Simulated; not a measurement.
# Ca2Ir2O6, a composed functional: a self-consistent calculation at fixed positions

Program: an electronic-structure code (development build), plane waves with its own PAW datasets. The cell matches entry 9010358 of the Crystallography Open Database, at 1.016 times its volume per atom.

## Input

Lengths are in Å, energies in eV and positions fractional. Keys for the starting density, mixing and convergence are left out.

```yaml
crystal:
  lattice:
    - [1.57670382, 4.96844538, 0.0]
    - [1.57670382, -4.96844538, 0.0]
    - [0.0, 0.0, -7.33844273]
  atoms:
    - { symbol: Ca, position: [0.25049, 0.74951, 0.01] }
    - { symbol: Ca, position: [0.74951, 0.25049, 0.51] }
    - { symbol: Ir, position: [0.00141, 0.99859, 0.7618] }
    - { symbol: Ir, position: [0.99859, 0.00141, 0.2618] }
    - { symbol: O, position: [0.92506, 0.07494, 0.0083] }
    - { symbol: O, position: [0.07494, 0.92506, 0.5083] }
    - { symbol: O, position: [0.62985, 0.37015, 0.809] }
    - { symbol: O, position: [0.37015, 0.62985, 0.309] }
    - { symbol: O, position: [0.62443, 0.37557, 0.2085] }
    - { symbol: O, position: [0.37557, 0.62443, 0.7085] }
kpoints:
  mp_grid: { grid: [6, 6, 3], shift: [0.0, 0.0, 0.5] }
magnetization:
  spin_polarized: false
scf:
  occupations: { method: fermi_dirac }
  lower_state_search: "off"
hamiltonian:
  pseudopotentials: { kind: paw }
  xc: { exchange: r2scan, correlation: pbesol }
basis:
  ecutwfc: 500
```

## Result

- Free energy: -30997.6621 eV per cell, -3099.7662 eV per atom (its zero depends on the PAW datasets)
- Energy extrapolated to zero smearing: -30997.5735 eV per cell
- Valence electrons: 90
- k-points at the start of the run: 26
- Spin: not polarised

Electrons near each atom are the smooth valence density's integral over a sphere (radii in Å: Ca 1.40, Ir 1.40, O 0.95). The spheres may overlap, only waves up to 11 Å⁻¹ are summed, and the values aren't ionic charges.

| Atom | Electrons |
|---|---|
| Ca 1 | 8.56 |
| Ca 2 | 8.56 |
| Ir 3 | 16.35 |
| Ir 4 | 16.35 |
| O 5 | 5.80 |
| O 6 | 5.80 |
| O 7 | 5.74 |
| O 8 | 5.74 |
| O 9 | 5.74 |
| O 10 | 5.74 |

Long-wave Fourier components of the smooth valence density, as its integral over the cell times exp(-iG·r), in electrons:

| h k l | d, Å | Re | Im |
|---|---|---|---|
| 1 -1 0 | 4.968 | 17.5 | 0.00 |
| 1 -1 1 | 4.114 | 0.51 | 1.95 |
| 1 -1 -1 | 4.114 | -0.51 | 1.95 |
| 0 0 2 | 3.669 | -15.9 | 2.50 |
| 0 1 0 | 3.006 | 15.0 | 0.00 |
| 1 0 0 | 3.006 | 15.0 | 0.00 |
| 1 -1 2 | 2.952 | -24.4 | 3.27 |
| 1 -1 -2 | 2.952 | -24.4 | -3.27 |
| 0 1 1 | 2.781 | 0.28 | 2.83 |
| 0 1 -1 | 2.781 | -0.28 | 2.83 |
| 1 0 1 | 2.781 | -0.28 | -2.83 |
| 1 0 -1 | 2.781 | 0.28 | -2.83 |
| 2 -2 0 | 2.484 | 7.26 | 0.00 |
| 2 -2 1 | 2.353 | -0.07 | 7.02 |

This state isn't known to be the ground state.
